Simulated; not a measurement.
# Ba4Ge2Cu2N2, r2SCAN: a self-consistent calculation at fixed positions

Program: an electronic-structure code (development build), plane waves with its own PAW datasets. The cell is a known structure type with other elements put in, at an estimated volume. It was generated, and needn't be a real material.

## Input

Lengths are in Å, energies in eV and positions fractional. Keys for the starting density, mixing and convergence are left out.

```yaml
crystal:
  lattice:
    - [7.22258948, 0.0, 0.0]
    - [0.0, 4.19466209, 0.0]
    - [-3.00137524, 0.0, 8.78130992]
  atoms:
    - { symbol: Ba, position: [0.7962, 0.25, 0.0384] }
    - { symbol: Ba, position: [0.2038, 0.75, 0.9616] }
    - { symbol: Ba, position: [0.8108, 0.25, 0.6173] }
    - { symbol: Ba, position: [0.1892, 0.75, 0.3827] }
    - { symbol: Ge, position: [0.3403, 0.25, 0.7034] }
    - { symbol: Ge, position: [0.6597, 0.75, 0.2966] }
    - { symbol: Cu, position: [0.4609, 0.25, 0.2464] }
    - { symbol: Cu, position: [0.5391, 0.75, 0.7536] }
    - { symbol: "N", position: [0.185, 0.25, 0.174] }
    - { symbol: "N", position: [0.815, 0.75, 0.826] }
kpoints:
  mp_grid: { grid: [3, 4, 2], shift: [0.0, 0.5, 0.5] }
magnetization:
  spin_polarized: false
scf:
  occupations: { method: fermi_dirac }
  lower_state_search: "off"
hamiltonian:
  pseudopotentials: { kind: paw }
  xc: r2scan
basis:
  ecutwfc: 500
```

## Result

- Free energy: -46499.9504 eV per cell, -4649.9950 eV per atom (its zero depends on the PAW datasets)
- Energy extrapolated to zero smearing: -46499.7887 eV per cell
- Valence electrons: 116
- k-points at the start of the run: 6
- Spin: not polarised

Electrons near each atom are the smooth valence density's integral over a sphere (radii in Å: Ba 1.40, Ge 1.40, Cu 1.40, N 1.02). The spheres may overlap, only waves up to 11 Å⁻¹ are summed, and the values aren't ionic charges.

| Atom | Electrons |
|---|---|
| Ba 1 | 7.36 |
| Ba 2 | 7.36 |
| Ba 3 | 7.35 |
| Ba 4 | 7.35 |
| Ge 5 | 12.88 |
| Ge 6 | 12.88 |
| Cu 7 | 18.78 |
| Cu 8 | 18.78 |
| N 9 | 4.71 |
| N 10 | 4.71 |

Long-wave Fourier components of the smooth valence density, as its integral over the cell times exp(-iG·r), in electrons:

| h k l | d, Å | Re | Im |
|---|---|---|---|
| 0 0 1 | 8.781 | 1.62 | 0.00 |
| 1 0 0 | 6.834 | -34.6 | 0.00 |
| 1 0 -1 | 6.510 | 6.79 | 0.00 |
| 1 0 1 | 4.706 | 3.56 | 0.00 |
| 1 0 -2 | 4.397 | 45.9 | 0.00 |
| 0 0 2 | 4.391 | -46.3 | 0.00 |
| 0 1 1 | 3.785 | -13.9 | 0.00 |
| 0 1 -1 | 3.785 | 13.9 | 0.00 |
| 2 0 -1 | 3.603 | 10.4 | 0.00 |
| 1 1 0 | 3.575 | -15.8 | 0.00 |
| 1 -1 0 | 3.575 | 15.8 | 0.00 |
| 1 1 -1 | 3.526 | -14.1 | 0.00 |
| 1 -1 -1 | 3.526 | 14.1 | 0.00 |
| 2 0 0 | 3.417 | -0.44 | 0.00 |

This state isn't known to be the ground state.
